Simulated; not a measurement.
# C2O2NH5, a composed functional: a self-consistent calculation at fixed positions

Program: an electronic-structure code (development build), plane waves with its own PAW datasets. The system is an isolated atom, molecule or cluster in a periodic box.

## Input

Lengths are in Å, energies in eV and positions fractional. Keys for the starting density, mixing and convergence are left out.

```yaml
crystal:
  lattice:
    - [10.553593, 0.0, 0.0]
    - [0.0, 9.892707, 0.0]
    - [0.0, 0.0, 9.794039]
  atoms:
    - { symbol: C, position: [0.597143068, 0.427978315, 0.560928614] }
    - { symbol: O, position: [0.528010902, 0.531488248, 0.625700592] }
    - { symbol: O, position: [0.513102894, 0.355919508, 0.477852058] }
    - { symbol: "N", position: [0.412523848, 0.440189352, 0.444502243] }
    - { symbol: C, position: [0.412561851, 0.542045389, 0.551454272] }
    - { symbol: H, position: [0.666368852, 0.462869119, 0.507925977] }
    - { symbol: H, position: [0.635752803, 0.36282599, 0.640494842] }
    - { symbol: H, position: [0.446457661, 0.49126872, 0.359505158] }
    - { symbol: H, position: [0.407212841, 0.644080492, 0.507292991] }
    - { symbol: H, position: [0.333631148, 0.528041913, 0.622788941] }
kpoints:
  mp_grid: { grid: [1, 1, 1], shift: [0, 0, 0] }
magnetization:
  spin_polarized: false
scf:
  occupations: { method: fermi_dirac }
hamiltonian:
  pseudopotentials: { kind: paw }
  xc: { exchange: pbesol, correlation: pbesol, exx: { coeff: 0.297 } }
basis:
  ecutwfc: 420
```

## Result

- Free energy: -2078.6786 eV per cell, -207.8679 eV per atom (its zero depends on the PAW datasets)
- Valence electrons: 30
- k-points at the start of the run: 1
- Spin: not polarised

Electrons near each atom are the smooth valence density's integral over a sphere (radii in Å: C 1.06, O 0.95, N 1.02, H 0.66). The spheres may overlap, only waves up to 11 Å⁻¹ are summed, and the values aren't ionic charges.

| Atom | Electrons |
|---|---|
| C 1 | 5.18 |
| O 2 | 6.01 |
| O 3 | 6.03 |
| N 4 | 5.57 |
| C 5 | 4.89 |
| H 6 | 1.09 |
| H 7 | 0.89 |
| H 8 | 0.95 |
| H 9 | 0.88 |
| H 10 | 0.89 |

Long-wave Fourier components of the smooth valence density, as its integral over the cell times exp(-iG·r), in electrons:

| h k l | d, Å | Re | Im |
|---|---|---|---|
| 1 0 0 | 10.554 | -25.4 | -1.00 |
| 0 1 0 | 9.893 | -24.8 | -6.07 |
| 0 0 1 | 9.794 | -25.3 | 5.10 |
| 1 1 0 | 7.218 | 22.6 | 6.46 |
| 1 -1 0 | 7.218 | 19.1 | -4.15 |
| 1 0 1 | 7.179 | 19.5 | -3.12 |
| 1 0 -1 | 7.179 | 23.3 | 5.29 |
| 0 1 1 | 6.960 | 19.1 | 0.94 |
| 0 1 -1 | 6.960 | 22.1 | 10.6 |
| 1 1 1 | 5.810 | -15.7 | -1.14 |
| 1 1 -1 | 5.810 | -21.9 | -11.4 |
| 1 -1 1 | 5.810 | -15.7 | 6.96 |
| 1 -1 -1 | 5.810 | -15.9 | 0.97 |
| 2 0 0 | 5.277 | 15.1 | 1.39 |

This state isn't known to be the ground state.
